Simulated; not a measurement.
# O8Os6Sc2, PBE: a self-consistent calculation at fixed positions

Program: an electronic-structure code (development build), plane waves with its own PAW datasets. The cell is disordered. It was generated, and needn't be a real material.

## Input

Lengths are in Å, energies in eV and positions fractional. Keys for the starting density, mixing and convergence are left out.

```yaml
crystal:
  lattice:
    - [5.597173, -1.063144, 0.080988]
    - [0.599909, 5.94153, 0.740644]
    - [-0.67343, 0.337194, 5.84991]
  atoms:
    - { symbol: O, position: [0.38014, 0.832246, 0.618574] }
    - { symbol: O, position: [0.659053, 0.923997, 0.562189] }
    - { symbol: Os, position: [0.742102, 0.288137, 0.489949] }
    - { symbol: Os, position: [0.776544, 0.72481, 0.303366] }
    - { symbol: Os, position: [0.118749, 0.549309, 0.614247] }
    - { symbol: Os, position: [0.260893, 0.27585, 0.143135] }
    - { symbol: O, position: [0.478517, 0.904461, 0.924453] }
    - { symbol: O, position: [0.406978, 0.091022, 0.466498] }
    - { symbol: Sc, position: [0.581335, 0.550966, 0.864035] }
    - { symbol: Sc, position: [0.137018, 0.074383, 0.741672] }
    - { symbol: O, position: [0.975469, 0.462541, 0.947798] }
    - { symbol: O, position: [0.996379, 0.083729, 0.352023] }
    - { symbol: O, position: [0.456961, 0.536987, 0.471699] }
    - { symbol: O, position: [0.489166, 0.949814, 0.20378] }
    - { symbol: Os, position: [0.194262, 0.714275, 0.1165] }
    - { symbol: Os, position: [0.779318, 0.129528, 0.022105] }
kpoints:
  mp_grid: { grid: [3, 3, 3], shift: [0.5, 0.0, 0.0] }
magnetization:
  spin_polarized: false
scf:
  occupations: { method: fermi_dirac }
  lower_state_search: "off"
hamiltonian:
  pseudopotentials: { kind: paw }
  xc: pbe
basis:
  ecutwfc: 420
```

## Result

- Free energy: -77091.2651 eV per cell, -4818.2041 eV per atom (its zero depends on the PAW datasets)
- Energy extrapolated to zero smearing: -77091.0162 eV per cell
- Valence electrons: 166
- k-points at the start of the run: 14
- Spin: not polarised

Electrons near each atom are the smooth valence density's integral over a sphere (radii in Å: O 0.95, Os 1.40, Sc 1.40). The spheres may overlap, only waves up to 11 Å⁻¹ are summed, and the values aren't ionic charges.

| Atom | Electrons |
|---|---|
| O 1 | 5.60 |
| O 2 | 5.55 |
| Os 3 | 14.69 |
| Os 4 | 14.70 |
| Os 5 | 14.74 |
| Os 6 | 14.70 |
| O 7 | 5.59 |
| O 8 | 5.63 |
| Sc 9 | 9.61 |
| Sc 10 | 9.69 |
| O 11 | 5.63 |
| O 12 | 5.57 |
| O 13 | 5.56 |
| O 14 | 5.61 |
| Os 15 | 14.68 |
| Os 16 | 14.73 |

Long-wave Fourier components of the smooth valence density, as its integral over the cell times exp(-iG·r), in electrons:

| h k l | d, Å | Re | Im |
|---|---|---|---|
| 0 1 0 | 5.919 | 1.19 | -0.62 |
| 0 0 1 | 5.788 | -2.29 | -11.8 |
| 1 0 0 | 5.651 | -1.04 | -1.50 |
| 0 1 1 | 4.514 | 5.70 | -7.27 |
| 1 0 -1 | 4.253 | -1.66 | -7.80 |
| 1 -1 0 | 4.233 | -15.3 | 13.2 |
| 1 1 0 | 3.956 | -2.23 | -2.03 |
| 1 0 1 | 3.862 | 7.73 | -7.88 |
| 0 1 -1 | 3.843 | 2.31 | 4.95 |
| 1 -1 -1 | 3.767 | 3.68 | 15.6 |
| 1 1 1 | 3.327 | 12.7 | 9.56 |
| 1 1 -1 | 3.208 | -10.4 | -7.72 |
| 1 -1 1 | 3.149 | -2.44 | -3.60 |
| 0 2 0 | 2.960 | -0.59 | -16.3 |

This state isn't known to be the ground state.
